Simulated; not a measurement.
# Pb6Sr4, PBE: a self-consistent calculation at fixed positions

Program: an electronic-structure code (development build), plane waves with its own PAW datasets. The cell matches entry 1518043 of the Crystallography Open Database, at 1.023 times its volume per atom.

## Input

Lengths are in Å, energies in eV and positions fractional. Keys for the starting density, mixing and convergence are left out.

```yaml
crystal:
  lattice:
    - [8.430523, 0.0, 0.0]
    - [0.0, 8.430523, 0.0]
    - [0.0, 0.0, 4.920072]
  atoms:
    - { symbol: Pb, position: [0.3714, 0.8714, 0.5] }
    - { symbol: Pb, position: [0.1286, 0.3714, 0.5] }
    - { symbol: Pb, position: [0.6286, 0.1286, 0.5] }
    - { symbol: Pb, position: [0.8714, 0.6286, 0.5] }
    - { symbol: Pb, position: [0.0, 0.0, 0.5] }
    - { symbol: Pb, position: [0.5, 0.5, 0.5] }
    - { symbol: Sr, position: [0.1734, 0.6734, 0.0] }
    - { symbol: Sr, position: [0.3266, 0.1734, 0.0] }
    - { symbol: Sr, position: [0.8266, 0.3266, 0.0] }
    - { symbol: Sr, position: [0.6734, 0.8266, 0.0] }
kpoints:
  mp_grid: { grid: [2, 2, 4], shift: [0.5, 0.5, 0.5] }
magnetization:
  spin_polarized: false
scf:
  occupations: { method: fermi_dirac }
  lower_state_search: "off"
hamiltonian:
  pseudopotentials: { kind: paw }
  xc: pbe
basis:
  ecutwfc: 420
```

## Result

- Free energy: -85620.3194 eV per cell, -8562.0319 eV per atom (its zero depends on the PAW datasets)
- Energy extrapolated to zero smearing: -85620.2778 eV per cell
- Valence electrons: 124
- k-points at the start of the run: 2
- Spin: not polarised

Electrons near each atom are the smooth valence density's integral over a sphere (radii in Å: Pb 1.40, Sr 1.40). The spheres may overlap, only waves up to 11 Å⁻¹ are summed, and the values aren't ionic charges.

| Atom | Electrons |
|---|---|
| Pb 1 | 12.12 |
| Pb 2 | 12.12 |
| Pb 3 | 12.12 |
| Pb 4 | 12.12 |
| Pb 5 | 11.98 |
| Pb 6 | 11.98 |
| Sr 7 | 8.01 |
| Sr 8 | 8.01 |
| Sr 9 | 8.01 |
| Sr 10 | 8.01 |

Long-wave Fourier components of the smooth valence density, as its integral over the cell times exp(-iG·r), in electrons:

| h k l | d, Å | Re | Im |
|---|---|---|---|
| 1 1 0 | 5.961 | -5.69 | 0.00 |
| 1 -1 0 | 5.961 | -5.69 | 0.00 |
| 0 0 1 | 4.920 | -36.6 | 0.00 |
| 0 2 0 | 4.215 | 3.61 | 0.00 |
| 2 0 0 | 4.215 | 3.61 | 0.00 |
| 1 1 1 | 3.795 | -5.82 | 0.00 |
| 1 1 -1 | 3.795 | -5.82 | 0.00 |
| 1 -1 1 | 3.795 | -5.82 | 0.00 |
| 1 -1 -1 | 3.795 | -5.82 | 0.00 |
| 1 2 0 | 3.770 | 10.0 | 0.00 |
| 1 -2 0 | 3.770 | -10.0 | 0.00 |
| 2 1 0 | 3.770 | -10.0 | 0.00 |
| 2 -1 0 | 3.770 | 10.0 | 0.00 |
| 0 2 1 | 3.201 | -25.7 | 0.00 |

This state isn't known to be the ground state.
